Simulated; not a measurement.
# Pr4C4Ge4, PBE +U: a self-consistent calculation at fixed positions

Program: an electronic-structure code (development build), plane waves with its own PAW datasets. The cell is a known structure type with other elements put in, at an estimated volume. It was generated, and needn't be a real material.

## Input

Lengths are in Å, energies in eV and positions fractional. Keys for the starting density, mixing and convergence are left out.

```yaml
crystal:
  lattice:
    - [0.0, 4.09484816, 0.0]
    - [8.18969632, 0.0, 0.0]
    - [2.04742458, 2.04742458, -7.04761834]
  atoms:
    - { symbol: Pr, position: [0.5829, 0.29145, 0.8342], spin: 2.0 }
    - { symbol: Pr, position: [0.5829, 0.79145, 0.8342], spin: -2.0 }
    - { symbol: Pr, position: [0.3329, 0.41645, 0.3342], spin: 2.0 }
    - { symbol: Pr, position: [0.3329, 0.91645, 0.3342], spin: -2.0 }
    - { symbol: C, position: [0.1686, 0.0843, 0.6628] }
    - { symbol: C, position: [0.1686, 0.5843, 0.6628] }
    - { symbol: C, position: [0.9186, 0.2093, 0.1628] }
    - { symbol: C, position: [0.9186, 0.7093, 0.1628] }
    - { symbol: Ge, position: [0.0, 0.0, 0.0] }
    - { symbol: Ge, position: [0.0, 0.5, 0.0] }
    - { symbol: Ge, position: [0.75, 0.125, 0.5] }
    - { symbol: Ge, position: [0.75, 0.625, 0.5] }
kpoints:
  mp_grid: { grid: [5, 3, 3], shift: [0.0, 0.0, 0.5] }
magnetization:
  spin_polarized: true
scf:
  occupations: { method: fermi_dirac, width: 0.0102 }
hamiltonian:
  pseudopotentials: { kind: paw }
  xc: pbe
  hubbard:
    projectors: all-electron-ortho-atomic
    sites: [{ species: Pr, l: f, u_eff: 2.93 }]
basis:
  ecutwfc: 420
```

## Result

- Free energy: -45916.4274 eV per cell, -3826.3689 eV per atom (its zero depends on the PAW datasets)
- Energy extrapolated to zero smearing: -45916.4267 eV per cell
- Valence electrons: 124
- k-points at the start of the run: 23
- Spin: collinear
- Total spin moment of the cell: about 0.0 μB

Electrons near each atom are the smooth valence density's integral over a sphere (radii in Å: Pr 1.40, C 1.06, Ge 1.40). The spheres may overlap, only waves up to 11 Å⁻¹ are summed, and the values aren't ionic charges. The spin moments are the program's own, from other spheres that don't overlap.

| Atom | Electrons | Spin moment, μB |
|---|---|---|
| Pr 1 | 10.40 | 2.04 |
| Pr 2 | 10.40 | -2.04 |
| Pr 3 | 10.40 | 2.03 |
| Pr 4 | 10.40 | -2.03 |
| C 5 | 3.38 | 0.00 |
| C 6 | 3.38 | 0.00 |
| C 7 | 3.38 | 0.00 |
| C 8 | 3.38 | 0.00 |
| Ge 9 | 12.95 | 0.00 |
| Ge 10 | 12.95 | 0.00 |
| Ge 11 | 12.95 | 0.00 |
| Ge 12 | 12.95 | 0.00 |

Long-wave Fourier components of the smooth valence density, as its integral over the cell times exp(-iG·r), in electrons:

| h k l | d, Å | Re | Im |
|---|---|---|---|
| 0 2 1 | 3.932 | 14.2 | 9.14 |
| 1 0 0 | 3.932 | 9.14 | 14.2 |
| 1 0 1 | 3.932 | 9.14 | -14.2 |
| 0 2 0 | 3.932 | 14.2 | -9.15 |
| 0 0 2 | 3.524 | 23.9 | 14.0 |
| 0 2 2 | 3.087 | 3.14 | -26.2 |
| 1 0 2 | 3.087 | 26.3 | 3.14 |
| 1 0 -1 | 3.087 | 26.3 | -3.13 |
| 0 2 -1 | 3.087 | 3.14 | 26.3 |
| 1 2 2 | 2.678 | 41.1 | 22.9 |
| 1 -2 -1 | 2.678 | 41.1 | -22.9 |
| 1 2 0 | 2.678 | 41.1 | -22.9 |
| 1 -2 1 | 2.678 | 41.1 | 22.9 |
| 0 2 3 | 2.322 | 30.6 | 17.9 |

This state isn't known to be the ground state. An open f shell has many self-consistent states, and a run often ends in a higher one.
